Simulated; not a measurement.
# O6Hg3Cs6, PBE: a self-consistent calculation at fixed positions

Program: an electronic-structure code (development build), plane waves with its own PAW datasets. The cell is a slab in vacuum. It was generated, and needn't be a real material.

## Input

Lengths are in Å, energies in eV and positions fractional. Keys for the starting density, mixing and convergence are left out.

```yaml
crystal:
  lattice:
    - [4.342381, 0.0, 0.0]
    - [2.279199, 7.472167, 0.0]
    - [0.0, 0.0, 28.01962743]
  atoms:
    - { symbol: O, position: [0.157208, 0.742749, 0.286126] }
    - { symbol: O, position: [0.040112, 0.922112, 0.44258898] }
    - { symbol: O, position: [0.854759, 0.074758, 0.58155816] }
    - { symbol: O, position: [0.75691, 0.453391, 0.38989219] }
    - { symbol: O, position: [0.722147, 0.610372, 0.55144207] }
    - { symbol: O, position: [0.679496, 0.761362, 0.69602809] }
    - { symbol: Hg, position: [0.915152, 0.205336, 0.41878616] }
    - { symbol: Hg, position: [0.873132, 0.344493, 0.56746294] }
    - { symbol: Hg, position: [0.765963, 0.510451, 0.713874] }
    - { symbol: Cs, position: [0.312584, 0.368013, 0.32620758] }
    - { symbol: Cs, position: [0.236453, 0.54431, 0.47255488] }
    - { symbol: Cs, position: [0.140585, 0.745372, 0.6224382] }
    - { symbol: Cs, position: [0.639768, 0.757073, 0.36139498] }
    - { symbol: Cs, position: [0.53982, 0.975563, 0.51789976] }
    - { symbol: Cs, position: [0.457403, 0.133273, 0.66434767] }
kpoints:
  mp_grid: { grid: [4, 3, 1], shift: [0.5, 0.5, 0.0] }
magnetization:
  spin_polarized: false
scf:
  occupations: { method: fermi_dirac }
hamiltonian:
  pseudopotentials: { kind: paw }
  xc: pbe
basis:
  ecutwfc: 420
```

## Result

- Free energy: -78863.8393 eV per cell, -5257.5893 eV per atom (its zero depends on the PAW datasets)
- Energy extrapolated to zero smearing: -78863.6492 eV per cell
- Valence electrons: 150
- k-points at the start of the run: 6
- Spin: not polarised

Electrons near each atom are the smooth valence density's integral over a sphere (radii in Å: O 0.95, Hg 1.40, Cs 1.40). The spheres may overlap, only waves up to 11 Å⁻¹ are summed, and the values aren't ionic charges.

| Atom | Electrons |
|---|---|
| O 1 | 5.30 |
| O 2 | 5.44 |
| O 3 | 5.53 |
| O 4 | 5.59 |
| O 5 | 5.52 |
| O 6 | 5.54 |
| Hg 7 | 18.64 |
| Hg 8 | 18.64 |
| Hg 9 | 18.67 |
| Cs 10 | 6.71 |
| Cs 11 | 6.70 |
| Cs 12 | 6.73 |
| Cs 13 | 6.74 |
| Cs 14 | 6.75 |
| Cs 15 | 6.70 |

Long-wave Fourier components of the smooth valence density, as its integral over the cell times exp(-iG·r), in electrons:

| h k l | d, Å | Re | Im |
|---|---|---|---|
| 0 0 1 | 28.020 | -103 | 15.1 |
| 0 0 2 | 14.010 | 15.1 | -6.31 |
| 0 0 3 | 9.340 | 24.2 | -11.6 |
| 0 1 0 | 7.472 | -22.6 | -10.2 |
| 0 1 1 | 7.220 | 4.91 | 4.25 |
| 0 1 -1 | 7.220 | 9.94 | 25.9 |
| 0 0 4 | 7.005 | -8.37 | 8.59 |
| 0 1 2 | 6.593 | 19.1 | -15.0 |
| 0 1 -2 | 6.593 | 10.5 | -23.4 |
| 0 1 3 | 5.835 | -14.6 | 13.4 |
| 0 1 -3 | 5.835 | -8.22 | 2.69 |
| 0 0 5 | 5.604 | -0.77 | 13.7 |
| 0 1 4 | 5.110 | -9.90 | 17.1 |
| 0 1 -4 | 5.110 | -8.13 | 8.60 |

This state isn't known to be the ground state.
